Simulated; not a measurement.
# Cu6S4K2Ni, a composed functional: a self-consistent calculation at fixed positions

Program: an electronic-structure code (development build), plane waves with its own PAW datasets. The cell is a crystal's, with a point defect. It was generated, and needn't be a real material.

## Input

Lengths are in Å, energies in eV and positions fractional. Keys for the starting density, mixing and convergence are left out.

```yaml
crystal:
  lattice:
    - [0.002408, 4.024254, -0.003044]
    - [7.589106, -2.007619, 0.013842]
    - [3.340066, 0.007779, -7.709651]
  atoms:
    - { symbol: Cu, position: [0.061582, 0.125353, 0.594705] }
    - { symbol: Cu, position: [0.941924, 0.881457, 0.397618] }
    - { symbol: S, position: [0.192508, 0.3849, 0.320207] }
    - { symbol: S, position: [0.809221, 0.602612, 0.686196] }
    - { symbol: Cu, position: [0.688749, 0.376051, 0.573013] }
    - { symbol: Cu, position: [0.307084, 0.623132, 0.424543] }
    - { symbol: K, position: [0.136842, 0.268494, 0.955903] }
    - { symbol: K, position: [0.867976, 0.729428, 0.044456] }
    - { symbol: Cu, position: [0.595517, 0.195074, 0.354356] }
    - { symbol: Cu, position: [0.401988, 0.808529, 0.64118] }
    - { symbol: S, position: [0.525267, 0.042167, 0.758852] }
    - { symbol: S, position: [0.476556, 0.958279, 0.237213] }
    - { symbol: Ni, position: [0.935335, 0.840208, 0.671677] }
kpoints:
  mp_grid: { grid: [5, 3, 3], shift: [0.0, 0.5, 0.0] }
magnetization:
  spin_polarized: false
scf:
  occupations: { method: fermi_dirac, width: 0.0166 }
  lower_state_search: "off"
hamiltonian:
  pseudopotentials: { kind: paw }
  xc: { exchange: { b88: 0.47, rpbe: 0.53 }, correlation: lyp }
basis:
  ecutwfc: 420
```

## Result

- Free energy: -52354.2773 eV per cell, -4027.2521 eV per atom (its zero depends on the PAW datasets)
- Energy extrapolated to zero smearing: -52354.2773 eV per cell
- Valence electrons: 174
- k-points at the start of the run: 23
- Spin: not polarised

Electrons near each atom are the smooth valence density's integral over a sphere (radii in Å: Cu 1.40, S 1.32, K 1.40, Ni 1.38). The spheres may overlap, only waves up to 11 Å⁻¹ are summed, and the values aren't ionic charges.

| Atom | Electrons |
|---|---|
| Cu 1 | 19.04 |
| Cu 2 | 18.73 |
| S 3 | 5.40 |
| S 4 | 6.31 |
| Cu 5 | 18.54 |
| Cu 6 | 18.49 |
| K 7 | 7.83 |
| K 8 | 7.85 |
| Cu 9 | 18.48 |
| Cu 10 | 19.28 |
| S 11 | 5.42 |
| S 12 | 5.43 |
| Ni 13 | 19.57 |

Long-wave Fourier components of the smooth valence density, as its integral over the cell times exp(-iG·r), in electrons:

| h k l | d, Å | Re | Im |
|---|---|---|---|
| 0 0 1 | 7.715 | -80.9 | 13.9 |
| 0 1 0 | 6.970 | 22.0 | 13.3 |
| 0 1 1 | 6.644 | -20.3 | 1.42 |
| 0 1 -1 | 4.380 | 3.54 | -12.2 |
| 0 1 2 | 4.141 | -6.58 | -14.8 |
| 1 0 0 | 3.867 | 9.14 | 5.19 |
| 1 -1 0 | 3.866 | 6.15 | -9.08 |
| 0 0 2 | 3.857 | 11.7 | -12.0 |
| 0 2 1 | 3.788 | -9.81 | -12.4 |
| 1 0 1 | 3.622 | -0.24 | 9.60 |
| 1 -1 -1 | 3.617 | -0.08 | -6.49 |
| 0 2 0 | 3.485 | -31.7 | 13.7 |
| 0 2 2 | 3.322 | 14.7 | -2.03 |
| 1 -1 1 | 3.315 | 6.55 | 13.3 |

This state isn't known to be the ground state.
